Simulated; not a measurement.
# GeKTb2Se4, PBE: a self-consistent calculation at fixed positions

Program: an electronic-structure code (development build), plane waves with its own PAW datasets. The cell is a known structure type with other elements put in, at an estimated volume. It was generated, and needn't be a real material.

## Input

Lengths are in Å, energies in eV and positions fractional. Keys for the starting density, mixing and convergence are left out.

```yaml
crystal:
  lattice:
    - [-3.64467918, 3.75053959, 4.26176581]
    - [3.64467918, -3.75053959, 4.26176581]
    - [3.64467918, 3.75053959, -4.26176581]
  atoms:
    - { symbol: Ge, position: [0.5, 0.5, 0.0], spin: 0.0 }
    - { symbol: K, position: [0.0, 0.0, 0.0], spin: 0.0 }
    - { symbol: Tb, position: [0.7092, 0.2092, 0.5], spin: 6.0 }
    - { symbol: Tb, position: [0.2908, 0.7908, 0.5], spin: 6.0 }
    - { symbol: Se, position: [0.85125, 0.85325, 0.384], spin: 0.0 }
    - { symbol: Se, position: [0.46925, 0.46725, 0.616], spin: 0.0 }
    - { symbol: Se, position: [0.14875, 0.53275, 0.002], spin: 0.0 }
    - { symbol: Se, position: [0.53075, 0.14675, 0.998], spin: 0.0 }
kpoints:
  mp_grid: { grid: [3, 3, 4], shift: [0.5, 0.5, 0.0] }
magnetization:
  spin_polarized: true
scf:
  occupations: { method: fermi_dirac }
hamiltonian:
  pseudopotentials: { kind: paw }
  xc: pbe
basis:
  ecutwfc: 420
```

## Result

- Free energy: -47604.4699 eV per cell, -5950.5587 eV per atom (its zero depends on the PAW datasets)
- Energy extrapolated to zero smearing: -47604.2881 eV per cell
- Valence electrons: 125
- k-points at the start of the run: 19
- Spin: collinear
- Total spin moment of the cell: about 12.2 μB

Electrons near each atom are the smooth valence density's integral over a sphere (radii in Å: Ge 1.40, K 1.40, Tb 1.40, Se 1.40). The spheres may overlap, only waves up to 11 Å⁻¹ are summed, and the values aren't ionic charges. The spin moments are the program's own, from other spheres that don't overlap.

| Atom | Electrons | Spin moment, μB |
|---|---|---|
| Ge 1 | 13.02 | -0.01 |
| K 2 | 7.82 | 0.01 |
| Tb 3 | 16.81 | 5.75 |
| Tb 4 | 16.81 | 5.75 |
| Se 5 | 15.14 | -0.01 |
| Se 6 | 15.15 | -0.01 |
| Se 7 | 15.15 | -0.01 |
| Se 8 | 15.15 | -0.01 |

Long-wave Fourier components of the smooth valence density, as its integral over the cell times exp(-iG·r), in electrons:

| h k l | d, Å | Re | Im |
|---|---|---|---|
| 0 1 -1 | 5.631 | -24.1 | 0.00 |
| 1 0 0 | 5.631 | -24.1 | 0.00 |
| 0 1 0 | 5.540 | -7.45 | 0.00 |
| 1 0 -1 | 5.540 | -7.45 | 0.00 |
| 0 0 1 | 5.228 | -4.87 | 0.00 |
| 1 -1 0 | 5.228 | -4.87 | 0.00 |
| 1 1 -1 | 4.262 | -29.7 | 0.00 |
| 1 -1 1 | 3.751 | 6.88 | 0.00 |
| 1 -1 -1 | 3.645 | 5.84 | 0.00 |
| 1 1 0 | 3.303 | 34.6 | 36.7 |
| 1 1 -2 | 3.303 | 34.6 | 36.7 |
| 2 0 -1 | 3.303 | 34.6 | -36.7 |
| 0 2 -1 | 3.303 | 34.6 | -36.7 |
| 0 1 -2 | 3.106 | 7.74 | -24.0 |

This state isn't known to be the ground state. An open f shell has many self-consistent states, and a run often ends in a higher one.
